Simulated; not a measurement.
# Zn16Au16, a composed functional: a self-consistent calculation at fixed positions

Program: an electronic-structure code (development build), plane waves with its own PAW datasets. The cell is a slab in vacuum. It was generated, and needn't be a real material.

## Input

Lengths are in Å, energies in eV and positions fractional. Keys for the starting density, mixing and convergence are left out.

```yaml
crystal:
  lattice:
    - [3.198488, 0.0, 0.0]
    - [-0.15443, -4.612446, 0.0]
    - [0.0, 0.0, 51.37624797]
  atoms:
    - { symbol: Zn, position: [0.446694, 0.790183, 0.16673261] }
    - { symbol: Zn, position: [0.477892, 0.212655, 0.21134821] }
    - { symbol: Zn, position: [0.399602, 0.644676, 0.26207812] }
    - { symbol: Zn, position: [0.359589, 0.252108, 0.30239571] }
    - { symbol: Zn, position: [0.51503, 0.664927, 0.3452974] }
    - { symbol: Zn, position: [0.344437, 0.138334, 0.38633502] }
    - { symbol: Zn, position: [0.51709, 0.618025, 0.43593028] }
    - { symbol: Zn, position: [0.400636, 0.109322, 0.4825183] }
    - { symbol: Zn, position: [0.524214, 0.659661, 0.52360113] }
    - { symbol: Zn, position: [0.306408, 0.123043, 0.56568638] }
    - { symbol: Zn, position: [0.392628, 0.571042, 0.60961949] }
    - { symbol: Zn, position: [0.438067, 0.069756, 0.65135326] }
    - { symbol: Zn, position: [0.379127, 0.594175, 0.69668121] }
    - { symbol: Zn, position: [0.440327, 0.01495, 0.7422344] }
    - { symbol: Zn, position: [0.372988, 0.582685, 0.78601224] }
    - { symbol: Zn, position: [0.394369, 0.014223, 0.8345539] }
    - { symbol: Au, position: [0.039668, 0.240519, 0.1654461] }
    - { symbol: Au, position: [0.030442, 0.785625, 0.21255538] }
    - { symbol: Au, position: [0.953049, 0.216052, 0.2549469] }
    - { symbol: Au, position: [0.012135, 0.685372, 0.30449524] }
    - { symbol: Au, position: [0.933819, 0.200405, 0.35232881] }
    - { symbol: Au, position: [0.932274, 0.60084, 0.38899931] }
    - { symbol: Au, position: [0.91249, 0.171595, 0.43513944] }
    - { symbol: Au, position: [0.9337, 0.610247, 0.47495454] }
    - { symbol: Au, position: [0.90537, 0.079481, 0.52296129] }
    - { symbol: Au, position: [0.018062, 0.536067, 0.57419455] }
    - { symbol: Au, position: [0.900423, 0.05486, 0.60820417] }
    - { symbol: Au, position: [0.918662, 0.556797, 0.65518718] }
    - { symbol: Au, position: [0.908639, 0.007386, 0.69926531] }
    - { symbol: Au, position: [0.898907, 0.513847, 0.74275053] }
    - { symbol: Au, position: [0.848223, 0.981825, 0.78308262] }
    - { symbol: Au, position: [0.827046, 0.485759, 0.8280045] }
kpoints:
  mp_grid: { grid: [6, 4, 1], shift: [0.5, 0.5, 0.0] }
magnetization:
  spin_polarized: false
scf:
  occupations: { method: fermi_dirac }
  lower_state_search: "off"
hamiltonian:
  pseudopotentials: { kind: paw }
  xc: { exchange: { pbe: 0.17, rpw86: 0.83 }, correlation: lyp }
efield:
  axis: 3
  dipole_correction: true
basis:
  ecutwfc: 420
```

## Result

- Free energy: -264711.0704 eV per cell, -8272.2209 eV per atom (its zero depends on the PAW datasets)
- Energy extrapolated to zero smearing: -264710.9365 eV per cell
- Valence electrons: 496
- k-points at the start of the run: 12
- Spin: not polarised

Electrons near each atom are the smooth valence density's integral over a sphere (radii in Å: Zn 1.40, Au 1.40). The spheres may overlap, only waves up to 11 Å⁻¹ are summed, and the values aren't ionic charges.

| Atom | Electrons |
|---|---|
| Zn 1 | 11.16 |
| Zn 2 | 11.35 |
| Zn 3 | 11.35 |
| Zn 4 | 11.37 |
| Zn 5 | 11.36 |
| Zn 6 | 11.69 |
| Zn 7 | 11.45 |
| Zn 8 | 11.26 |
| Zn 9 | 11.38 |
| Zn 10 | 11.71 |
| Zn 11 | 11.71 |
| Zn 12 | 11.21 |
| Zn 13 | 11.41 |
| Zn 14 | 11.37 |
| Zn 15 | 11.49 |
| Zn 16 | 11.04 |
| Au 17 | 17.77 |
| Au 18 | 17.89 |
| Au 19 | 17.90 |
| Au 20 | 18.00 |
| Au 21 | 18.12 |
| Au 22 | 17.95 |
| Au 23 | 17.85 |
| Au 24 | 17.92 |
| Au 25 | 18.02 |
| Au 26 | 18.21 |
| Au 27 | 17.95 |
| Au 28 | 17.86 |
| Au 29 | 17.92 |
| Au 30 | 17.86 |
| Au 31 | 17.99 |
| Au 32 | 17.77 |

Long-wave Fourier components of the smooth valence density, as its integral over the cell times exp(-iG·r), in electrons:

| h k l | d, Å | Re | Im |
|---|---|---|---|
| 0 0 1 | 51.376 | -179 | 1.84 |
| 0 0 2 | 25.688 | -106 | -2.67 |
| 0 0 3 | 17.125 | -24.2 | -3.70 |
| 0 0 4 | 12.844 | 22.0 | -0.29 |
| 0 0 5 | 10.275 | 50.3 | 7.51 |
| 0 0 6 | 8.563 | 22.7 | 2.40 |
| 0 0 7 | 7.340 | -5.90 | -8.57 |
| 0 0 8 | 6.422 | -17.7 | 7.45 |
| 0 0 9 | 5.708 | -28.6 | -12.9 |
| 0 0 10 | 5.138 | -8.70 | 11.1 |
| 0 0 11 | 4.671 | 11.9 | -2.24 |
| 0 1 0 | 4.612 | -7.06 | -3.67 |
| 0 1 1 | 4.594 | -8.86 | 7.74 |
| 0 1 -1 | 4.594 | 26.4 | -1.23 |

This state isn't known to be the ground state.
